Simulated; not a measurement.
# CaF6Pd, PBE with spin-orbit coupling: a self-consistent calculation at fixed positions

Program: an electronic-structure code (development build), plane waves with its own PAW datasets. The cell is a known structure type with other elements put in, then strained and with its atoms displaced. It was generated, and needn't be a real material.

## Input

Lengths are in Å, energies in eV and positions fractional. Keys for the starting density, mixing and convergence are left out.

```yaml
crystal:
  lattice:
    - [2.512809, 4.323376, -0.024328]
    - [-2.551692, 4.345825, 0.064329]
    - [-2.621807, 1.477729, 4.881183]
  atoms:
    - { symbol: Ca, position: [0.505191, 0.999865, 0.494288] }
    - { symbol: F, position: [0.245171, 0.853201, 0.783737] }
    - { symbol: F, position: [0.902516, 0.462334, 0.790586] }
    - { symbol: F, position: [0.636623, 0.116959, 0.787446] }
    - { symbol: F, position: [0.751343, 0.165691, 0.201966] }
    - { symbol: F, position: [0.080952, 0.547122, 0.201766] }
    - { symbol: F, position: [0.362118, 0.889946, 0.204849] }
    - { symbol: Pd, position: [0.99839, 0.007811, 0.002011], spin: 1, spin_axis: [-0.45721, 0.25769, 0.85121] }
kpoints:
  mp_grid: { grid: [4, 5, 4], shift: [0.5, 0.5, 0.0] }
magnetization:
  noncollinear: true
  spin_orbit: true
scf:
  occupations: { method: cold, width: 0.0489 }
hamiltonian:
  pseudopotentials: { kind: paw_fr }
  xc: pbe
basis:
  ecutwfc: 420
```

## Result

- Free energy: -13642.8033 eV per cell, -1705.3504 eV per atom (its zero depends on the PAW datasets)
- Energy extrapolated to zero smearing: -13642.8033 eV per cell
- Valence electrons: 70
- k-points at the start of the run: 80
- Spin: spinor wavefunctions, with every site's spin moment under 0.01 μB

Electrons near each atom are the smooth valence density's integral over a sphere (radii in Å: Ca 1.40, F 0.96, Pd 1.40). The spheres may overlap, only waves up to 11 Å⁻¹ are summed, and the values aren't ionic charges.

| Atom | Electrons |
|---|---|
| Ca 1 | 8.74 |
| F 2 | 6.72 |
| F 3 | 6.79 |
| F 4 | 6.76 |
| F 5 | 6.76 |
| F 6 | 6.76 |
| F 7 | 6.79 |
| Pd 8 | 18.89 |

Long-wave Fourier components of the smooth valence density, as its integral over the cell times exp(-iG·r), in electrons:

| h k l | d, Å | Re | Im |
|---|---|---|---|
| 0 0 1 | 4.828 | 17.2 | -0.12 |
| 0 1 1 | 4.240 | 8.60 | -0.93 |
| 1 1 0 | 4.142 | 8.75 | -1.00 |
| 1 0 0 | 4.142 | 9.33 | 0.87 |
| 1 0 -1 | 3.775 | 23.8 | 0.36 |
| 1 1 1 | 3.734 | 23.0 | -0.44 |
| 0 1 0 | 3.697 | 23.5 | -0.87 |
| 0 1 2 | 2.841 | 13.3 | -0.61 |
| 1 1 -1 | 2.767 | 13.4 | -0.74 |
| 1 0 1 | 2.750 | 13.5 | 0.06 |
| 1 -1 -1 | 2.531 | 0.75 | -0.14 |
| 1 2 1 | 2.519 | 0.47 | -0.90 |
| 2 1 0 | 2.500 | 0.21 | -0.42 |
| 1 0 -2 | 2.441 | 4.69 | 0.80 |

This state isn't known to be the ground state.
